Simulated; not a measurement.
# Cl2B2N2H10, a composed functional: a self-consistent calculation at fixed positions

Program: an electronic-structure code (development build), plane waves with its own PAW datasets. The cell is a known structure type with other elements put in, at an estimated volume, with no exact symmetry. It was generated, and needn't be a real material.

## Input

Lengths are in Å, energies in eV and positions fractional. Keys for the starting density, mixing and convergence are left out.

```yaml
crystal:
  lattice:
    - [3.41895174, 3.0167201, -0.01144656]
    - [3.41131935, -3.00808281, -0.00317763]
    - [0.01809126, 0.01157508, -8.46588167]
  atoms:
    - { symbol: Cl, position: [0.668606, 0.327814, 0.152081] }
    - { symbol: Cl, position: [0.323846, 0.667715, 0.66347] }
    - { symbol: B, position: [0.861516, 0.153002, 0.972173] }
    - { symbol: B, position: [0.134193, 0.85134, 0.483438] }
    - { symbol: "N", position: [0.111512, 0.899013, 0.044829] }
    - { symbol: "N", position: [0.900473, 0.113975, 0.544683] }
    - { symbol: H, position: [0.965449, 0.316873, 0.922847] }
    - { symbol: H, position: [0.035478, 0.686641, 0.414562] }
    - { symbol: H, position: [0.69736, 0.005553, 0.899607] }
    - { symbol: H, position: [0.318309, 0.981083, 0.409344] }
    - { symbol: H, position: [0.219641, 0.787929, 0.95209] }
    - { symbol: H, position: [0.786356, 0.214615, 0.467442] }
    - { symbol: H, position: [0.997126, 0.737031, 0.127673] }
    - { symbol: H, position: [0.008789, 0.242738, 0.629518] }
    - { symbol: H, position: [0.252664, 0.973043, 0.123164] }
    - { symbol: H, position: [0.732449, 0.021467, 0.609517] }
kpoints:
  mp_grid: { grid: [4, 4, 2], shift: [0.0, 0.5, 0.0] }
magnetization:
  spin_polarized: false
scf:
  occupations: { method: fermi_dirac, width: 0.1026 }
  lower_state_search: "off"
hamiltonian:
  pseudopotentials: { kind: paw }
  xc:
    exchange: { pbe: { weight: 1.0, kappa: 1.198, mu: 0.2556 } }
    correlation: pbe
basis:
  ecutwfc: 420
```

## Result

- Free energy: -3438.4102 eV per cell, -214.9006 eV per atom (its zero depends on the PAW datasets)
- Energy extrapolated to zero smearing: -3438.4102 eV per cell
- Valence electrons: 40
- k-points at the start of the run: 16
- Spin: not polarised

Electrons near each atom are the smooth valence density's integral over a sphere (radii in Å: Cl 1.28, B 1.15, N 1.02, H 0.66). The spheres may overlap, only waves up to 11 Å⁻¹ are summed, and the values aren't ionic charges.

| Atom | Electrons |
|---|---|
| Cl 1 | 6.34 |
| Cl 2 | 6.33 |
| B 3 | 3.73 |
| B 4 | 3.71 |
| N 5 | 5.44 |
| N 6 | 5.60 |
| H 7 | 0.97 |
| H 8 | 0.90 |
| H 9 | 0.79 |
| H 10 | 0.78 |
| H 11 | 0.94 |
| H 12 | 1.15 |
| H 13 | 0.71 |
| H 14 | 0.83 |
| H 15 | 0.97 |
| H 16 | 0.87 |

Long-wave Fourier components of the smooth valence density, as its integral over the cell times exp(-iG·r), in electrons:

| h k l | d, Å | Re | Im |
|---|---|---|---|
| 0 0 1 | 8.466 | 0.31 | 0.46 |
| 1 0 0 | 4.524 | 7.21 | -0.32 |
| 0 1 0 | 4.513 | 6.77 | -0.27 |
| 0 0 2 | 4.233 | 9.63 | -11.4 |
| 1 0 1 | 3.998 | 3.25 | 2.28 |
| 0 1 1 | 3.983 | -3.57 | -2.04 |
| 1 0 -1 | 3.982 | -3.93 | 1.89 |
| 0 1 -1 | 3.981 | 3.42 | -1.86 |
| 1 1 0 | 3.415 | 19.4 | -0.30 |
| 1 1 1 | 3.172 | 0.11 | -0.16 |
| 1 1 -1 | 3.162 | 0.29 | -0.69 |
| 1 0 2 | 3.098 | 8.40 | 1.00 |
| 0 1 2 | 3.088 | 7.80 | 0.17 |
| 0 1 -2 | 3.086 | 8.50 | -1.45 |

This state isn't known to be the ground state.
